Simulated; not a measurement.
# W16Zr8, a composed functional: a self-consistent calculation at fixed positions

Program: an electronic-structure code (development build), plane waves with its own PAW datasets. The cell is disordered. It was generated, and needn't be a real material.

## Input

Lengths are in Å, energies in eV and positions fractional. Keys for the starting density, mixing and convergence are left out.

```yaml
crystal:
  lattice:
    - [6.245087, 1.520651, -0.219365]
    - [-0.314172, 8.143281, 0.771225]
    - [0.790361, 0.715128, 8.716967]
  atoms:
    - { symbol: W, position: [0.049712, 0.946001, 0.959945] }
    - { symbol: W, position: [0.296066, 0.86023, 0.683534] }
    - { symbol: W, position: [0.404132, 0.720051, 0.963384] }
    - { symbol: W, position: [0.058052, 0.66016, 0.859668] }
    - { symbol: W, position: [0.968942, 0.308962, 0.958268] }
    - { symbol: W, position: [0.4041, 0.059583, 0.97961] }
    - { symbol: W, position: [0.889988, 0.811167, 0.224144] }
    - { symbol: W, position: [0.714988, 0.891356, 0.827339] }
    - { symbol: W, position: [0.501705, 0.747673, 0.237925] }
    - { symbol: W, position: [0.17142, 0.837455, 0.413516] }
    - { symbol: W, position: [0.121622, 0.16955, 0.719201] }
    - { symbol: W, position: [0.437351, 0.187928, 0.520563] }
    - { symbol: W, position: [0.708778, 0.216118, 0.740268] }
    - { symbol: W, position: [0.668303, 0.863121, 0.537472] }
    - { symbol: W, position: [0.809177, 0.568118, 0.093026] }
    - { symbol: W, position: [0.120472, 0.508353, 0.285418] }
    - { symbol: Zr, position: [0.540345, 0.395344, 0.265604] }
    - { symbol: Zr, position: [0.34025, 0.381323, 0.830322] }
    - { symbol: Zr, position: [0.7065, 0.545185, 0.474909] }
    - { symbol: Zr, position: [0.901599, 0.109494, 0.488906] }
    - { symbol: Zr, position: [0.69021, 0.541135, 0.788869] }
    - { symbol: Zr, position: [0.563077, 0.058316, 0.26004] }
    - { symbol: Zr, position: [0.133988, 0.132476, 0.217233] }
    - { symbol: Zr, position: [0.09574, 0.548623, 0.585547] }
kpoints:
  mp_grid: { grid: [3, 3, 2], shift: [0.0, 0.5, 0.5] }
magnetization:
  spin_polarized: false
scf:
  occupations: { method: fermi_dirac }
  lower_state_search: "off"
hamiltonian:
  pseudopotentials: { kind: paw }
  xc: { exchange: r2scan, correlation: pbe }
basis:
  ecutwfc: 500
```

## Result

- Free energy: -199851.5786 eV per cell, -8327.1491 eV per atom (its zero depends on the PAW datasets)
- Energy extrapolated to zero smearing: -199851.2180 eV per cell
- Valence electrons: 320
- k-points at the start of the run: 9
- Spin: not polarised

Electrons near each atom are the smooth valence density's integral over a sphere (radii in Å: W 1.40, Zr 1.40). The spheres may overlap, only waves up to 11 Å⁻¹ are summed, and the values aren't ionic charges.

| Atom | Electrons |
|---|---|
| W 1 | 12.79 |
| W 2 | 12.65 |
| W 3 | 12.82 |
| W 4 | 12.92 |
| W 5 | 12.70 |
| W 6 | 12.67 |
| W 7 | 12.78 |
| W 8 | 12.70 |
| W 9 | 12.83 |
| W 10 | 12.76 |
| W 11 | 12.89 |
| W 12 | 12.53 |
| W 13 | 12.75 |
| W 14 | 12.66 |
| W 15 | 12.86 |
| W 16 | 12.46 |
| Zr 17 | 10.42 |
| Zr 18 | 10.58 |
| Zr 19 | 10.37 |
| Zr 20 | 10.42 |
| Zr 21 | 10.55 |
| Zr 22 | 10.60 |
| Zr 23 | 10.41 |
| Zr 24 | 10.39 |

Long-wave Fourier components of the smooth valence density, as its integral over the cell times exp(-iG·r), in electrons:

| h k l | d, Å | Re | Im |
|---|---|---|---|
| 0 0 1 | 8.645 | 7.96 | 13.3 |
| 0 1 0 | 7.925 | 15.2 | 20.9 |
| 0 1 1 | 6.373 | 8.64 | 12.7 |
| 1 0 0 | 6.303 | 5.56 | -0.13 |
| 1 1 0 | 5.450 | -14.7 | -11.1 |
| 0 1 -1 | 5.425 | -19.9 | 0.86 |
| 1 0 1 | 5.195 | 12.4 | 0.50 |
| 1 0 -1 | 4.997 | 5.90 | -9.24 |
| 1 1 1 | 4.947 | -1.98 | -11.3 |
| 1 -1 0 | 4.540 | -3.43 | -10.7 |
| 1 1 -1 | 4.334 | -5.73 | -23.5 |
| 0 0 2 | 4.323 | -14.4 | 21.7 |
| 1 -1 -1 | 4.127 | 10.6 | 8.34 |
| 0 1 2 | 4.080 | 4.78 | 0.47 |

This state isn't known to be the ground state.
